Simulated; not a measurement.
# K2OsO2Cl4, PBE: a self-consistent calculation at fixed positions

Program: an electronic-structure code (development build), plane waves with its own PAW datasets. The cell matches entry 2310430 of the Crystallography Open Database, at 0.972 times its volume per atom.

## Input

Lengths are in Å, energies in eV and positions fractional. Keys for the starting density, mixing and convergence are left out.

```yaml
crystal:
  lattice:
    - [-3.463003, 3.463003, 4.335317]
    - [3.463003, -3.463003, 4.335317]
    - [3.463003, 3.463003, -4.335317]
  atoms:
    - { symbol: K, position: [0.75, 0.25, 0.5] }
    - { symbol: K, position: [0.25, 0.75, 0.5] }
    - { symbol: Os, position: [0.0, 0.0, 0.0] }
    - { symbol: O, position: [0.1999, 0.1999, 0.0] }
    - { symbol: O, position: [0.8001, 0.8001, 0.0] }
    - { symbol: Cl, position: [0.2406, 0.2406, 0.4812] }
    - { symbol: Cl, position: [0.2406, 0.7594, 0.0] }
    - { symbol: Cl, position: [0.7594, 0.7594, 0.5188] }
    - { symbol: Cl, position: [0.7594, 0.2406, 0.0] }
kpoints:
  mp_grid: { grid: [4, 4, 4], shift: [0.5, 0.5, 0.5] }
magnetization:
  spin_polarized: false
scf:
  occupations: { method: fermi_dirac }
  lower_state_search: "off"
hamiltonian:
  pseudopotentials: { kind: paw }
  xc: pbe
basis:
  ecutwfc: 420
```

## Result

- Free energy: -19919.6181 eV per cell, -2213.2909 eV per atom (its zero depends on the PAW datasets)
- Energy extrapolated to zero smearing: -19919.6179 eV per cell
- Valence electrons: 74
- k-points at the start of the run: 11
- Spin: not polarised

Electrons near each atom are the smooth valence density's integral over a sphere (radii in Å: K 1.40, Os 1.40, O 0.95, Cl 1.28). The spheres may overlap, only waves up to 11 Å⁻¹ are summed, and the values aren't ionic charges.

| Atom | Electrons |
|---|---|
| K 1 | 7.81 |
| K 2 | 7.81 |
| Os 3 | 16.00 |
| O 4 | 5.68 |
| O 5 | 5.68 |
| Cl 6 | 6.28 |
| Cl 7 | 6.28 |
| Cl 8 | 6.28 |
| Cl 9 | 6.28 |

Long-wave Fourier components of the smooth valence density, as its integral over the cell times exp(-iG·r), in electrons:

| h k l | d, Å | Re | Im |
|---|---|---|---|
| 0 1 0 | 5.412 | 17.7 | 0.00 |
| 0 1 -1 | 5.412 | 17.7 | 0.00 |
| 1 0 0 | 5.412 | 17.7 | 0.00 |
| 1 0 -1 | 5.412 | 17.7 | 0.00 |
| 0 0 1 | 4.897 | 9.50 | 0.00 |
| 1 -1 0 | 4.897 | 9.50 | 0.00 |
| 1 1 -1 | 4.335 | 10.6 | 0.00 |
| 1 -1 1 | 3.463 | 14.3 | 0.00 |
| 1 -1 -1 | 3.463 | 14.3 | 0.00 |
| 0 2 -1 | 3.246 | 12.8 | 0.00 |
| 1 1 0 | 3.246 | 12.8 | 0.00 |
| 1 1 -2 | 3.246 | 12.8 | 0.00 |
| 2 0 -1 | 3.246 | 12.8 | 0.00 |
| 0 1 1 | 2.917 | 10.4 | 0.00 |

This state isn't known to be the ground state.
